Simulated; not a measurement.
# HLaO3, r2SCAN: a self-consistent calculation at fixed positions

Program: an electronic-structure code (development build), plane waves with its own PAW datasets. The cell is a known structure type with other elements put in, then strained and with its atoms displaced. It was generated, and needn't be a real material.

## Input

Lengths are in Å, energies in eV and positions fractional. Keys for the starting density, mixing and convergence are left out.

```yaml
crystal:
  lattice:
    - [4.075843, 0.032911, 0.002781]
    - [0.032911, 4.027217, -0.01167]
    - [0.002781, -0.01167, 4.027757]
  atoms:
    - { symbol: H, position: [0.525664, 0.543764, 0.538918] }
    - { symbol: La, position: [0.007785, 0.995795, 0.983761] }
    - { symbol: O, position: [0.494766, 0.512424, 0.920885] }
    - { symbol: O, position: [0.996268, 0.454904, 0.504486] }
    - { symbol: O, position: [0.567767, 0.994196, 0.49391] }
kpoints:
  mp_grid: { grid: [5, 5, 5], shift: [0.0, 0.0, 0.5] }
magnetization:
  spin_polarized: false
scf:
  occupations: { method: fermi_dirac }
  lower_state_search: "off"
hamiltonian:
  pseudopotentials: { kind: paw }
  xc: r2scan
basis:
  ecutwfc: 500
```

## Result

- Free energy: -7983.6253 eV per cell, -1596.7251 eV per atom (its zero depends on the PAW datasets)
- Energy extrapolated to zero smearing: -7983.5256 eV per cell
- Valence electrons: 30
- k-points at the start of the run: 63
- Spin: not polarised

Electrons near each atom are the smooth valence density's integral over a sphere (radii in Å: H 0.66, La 1.40, O 0.95). The spheres may overlap, only waves up to 11 Å⁻¹ are summed, and the values aren't ionic charges.

| Atom | Electrons |
|---|---|
| H 1 | 0.39 |
| La 2 | 7.93 |
| O 3 | 5.43 |
| O 4 | 5.39 |
| O 5 | 5.40 |

Long-wave Fourier components of the smooth valence density, as its integral over the cell times exp(-iG·r), in electrons:

| h k l | d, Å | Re | Im |
|---|---|---|---|
| 1 0 0 | 4.075 | 0.58 | 1.91 |
| 0 0 1 | 4.028 | -0.54 | 3.17 |
| 0 1 0 | 4.027 | 0.32 | -0.53 |
| 1 1 0 | 2.888 | 0.25 | -0.13 |
| 1 0 1 | 2.867 | -0.03 | -3.78 |
| 1 0 -1 | 2.863 | -0.29 | -0.72 |
| 0 1 -1 | 2.856 | 0.19 | 3.40 |
| 1 -1 0 | 2.841 | 0.33 | 3.31 |
| 0 1 1 | 2.839 | -0.13 | -0.74 |
| 1 1 -1 | 2.350 | 11.9 | -2.43 |
| 1 1 1 | 2.344 | 12.2 | 1.73 |
| 1 -1 1 | 2.327 | 11.6 | -0.34 |
| 1 -1 -1 | 2.316 | 11.8 | -4.38 |
| 2 0 0 | 2.038 | 9.79 | -2.12 |

This state isn't known to be the ground state.
